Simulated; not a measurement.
# Zr2Zn4, a composed functional: a self-consistent calculation at fixed positions

Program: an electronic-structure code (development build), plane waves with its own PAW datasets. The cell is a known structure type with other elements put in, then strained and with its atoms displaced. It was generated, and needn't be a real material.

## Input

Lengths are in Å, energies in eV and positions fractional. Keys for the starting density, mixing and convergence are left out.

```yaml
crystal:
  lattice:
    - [-0.059849, 3.609481, 3.599401]
    - [3.571406, -0.03923, 3.578783]
    - [3.577359, 3.594815, -0.045183]
  atoms:
    - { symbol: Zr, position: [0.98218, 0.01434, 0.017388] }
    - { symbol: Zr, position: [0.216556, 0.26561, 0.260301] }
    - { symbol: Zn, position: [0.631881, 0.600836, 0.605936] }
    - { symbol: Zn, position: [0.090106, 0.618161, 0.650231] }
    - { symbol: Zn, position: [0.671201, 0.563996, 0.129786] }
    - { symbol: Zn, position: [0.631664, 0.156202, 0.588793] }
kpoints:
  mp_grid: { grid: [3, 3, 3], shift: [0, 0, 0] }
magnetization:
  spin_polarized: false
scf:
  occupations: { method: fermi_dirac, width: 0.0191 }
hamiltonian:
  pseudopotentials: { kind: paw }
  xc:
    exchange: pbe
    correlation: pbe
    exx: { coeff: 0.178, omega: 0.308 }
basis:
  ecutwfc: 420
```

## Result

The hybrid ran on the mesh above. Its free energy and density were then corrected to a 4×4×4 mesh, by adding the change that a PBE run showed between the two meshes.

- Free energy: -21646.8702 eV per cell, -3607.8117 eV per atom (its zero depends on the PAW datasets)
- Valence electrons: 72
- k-points at the start of the run: 14
- Spin: not polarised

Electrons near each atom are the smooth valence density's integral over a sphere (radii in Å: Zr 1.40, Zn 1.40). The spheres may overlap, only waves up to 11 Å⁻¹ are summed, and the values aren't ionic charges.

| Atom | Electrons |
|---|---|
| Zr 1 | 10.09 |
| Zr 2 | 10.10 |
| Zn 3 | 11.70 |
| Zn 4 | 11.68 |
| Zn 5 | 11.82 |
| Zn 6 | 11.76 |

Long-wave Fourier components of the smooth valence density, as the integral over the cell of the density times exp(-iG·r), in electrons:

| h k l | d, Å | Re | Im |
|---|---|---|---|
| 1 0 0 | 4.208 | 0.11 | 10.9 |
| 0 0 1 | 4.185 | -7.62 | 3.11 |
| 0 1 0 | 4.176 | -11.5 | -0.68 |
| 1 1 1 | 4.116 | -6.87 | -6.20 |
| 1 0 1 | 3.621 | 4.91 | -1.33 |
| 1 1 0 | 3.611 | 1.70 | -1.13 |
| 0 1 1 | 3.604 | -2.17 | -0.45 |
| 1 0 -1 | 2.575 | 9.65 | -1.79 |
| 1 -1 0 | 2.574 | 7.53 | -6.40 |
| 0 1 -1 | 2.566 | 10.7 | 1.78 |
| 2 1 1 | 2.548 | 9.51 | -4.67 |
| 1 1 2 | 2.535 | 9.48 | -2.65 |
| 1 2 1 | 2.528 | 9.07 | 2.06 |
| 1 -1 -1 | 2.193 | 11.1 | 13.2 |

This state isn't known to be the ground state.
